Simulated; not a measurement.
# Ni2Hf4, r2SCAN: a self-consistent calculation at fixed positions

Program: an electronic-structure code (development build), plane waves with its own PAW datasets. The cell is strained, with displaced atoms. It was generated, and needn't be a real material.

## Input

Lengths are in Å, energies in eV and positions fractional. Keys for the starting density, mixing and convergence are left out.

```yaml
crystal:
  lattice:
    - [-3.19104, 3.183345, 2.607447]
    - [3.178689, -3.188096, 2.598178]
    - [3.173626, 3.170682, -2.613241]
  atoms:
    - { symbol: Ni, position: [0.244219, 0.240625, 0.990624] }
    - { symbol: Ni, position: [0.765986, 0.738641, 0.004996] }
    - { symbol: Hf, position: [0.692469, 0.174471, 0.841041] }
    - { symbol: Hf, position: [0.178941, 0.311844, 0.497534] }
    - { symbol: Hf, position: [0.375553, 0.858927, 0.20232] }
    - { symbol: Hf, position: [0.842554, 0.625568, 0.493468] }
kpoints:
  mp_grid: { grid: [5, 5, 4], shift: [0.5, 0.0, 0.0] }
magnetization:
  spin_polarized: false
scf:
  occupations: { method: fermi_dirac }
  lower_state_search: "off"
hamiltonian:
  pseudopotentials: { kind: paw }
  xc: r2scan
basis:
  ecutwfc: 500
```

## Result

- Free energy: -74624.5958 eV per cell, -12437.4326 eV per atom (its zero depends on the PAW datasets)
- Energy extrapolated to zero smearing: -74624.4993 eV per cell
- Valence electrons: 140
- k-points at the start of the run: 51
- Spin: not polarised

Electrons near each atom are the smooth valence density's integral over a sphere (radii in Å: Ni 1.38, Hf 1.40). The spheres may overlap, only waves up to 11 Å⁻¹ are summed, and the values aren't ionic charges.

| Atom | Electrons |
|---|---|
| Ni 1 | 18.00 |
| Ni 2 | 18.00 |
| Hf 3 | 24.07 |
| Hf 4 | 24.07 |
| Hf 5 | 24.03 |
| Hf 6 | 24.04 |

Long-wave Fourier components of the smooth valence density, as its integral over the cell times exp(-iG·r), in electrons:

| h k l | d, Å | Re | Im |
|---|---|---|---|
| 1 -1 0 | 4.505 | 7.56 | -3.50 |
| 0 0 1 | 4.480 | 6.66 | -3.23 |
| 1 0 -1 | 4.036 | 1.91 | 0.27 |
| 0 1 -1 | 4.030 | -1.30 | 2.96 |
| 1 0 0 | 4.023 | 0.42 | 3.30 |
| 0 1 0 | 4.017 | -0.07 | -6.80 |
| 1 -1 1 | 3.177 | -3.49 | 5.37 |
| 1 -1 -1 | 3.176 | -2.52 | 1.09 |
| 1 1 -1 | 2.603 | 36.5 | -3.03 |
| 2 -1 -1 | 2.502 | -41.8 | 13.3 |
| 2 -1 0 | 2.499 | 47.6 | -15.5 |
| 1 -2 1 | 2.498 | 39.9 | -14.3 |
| 1 0 -2 | 2.495 | 44.8 | -0.15 |
| 1 -2 0 | 2.494 | -45.5 | 13.7 |

This state isn't known to be the ground state.
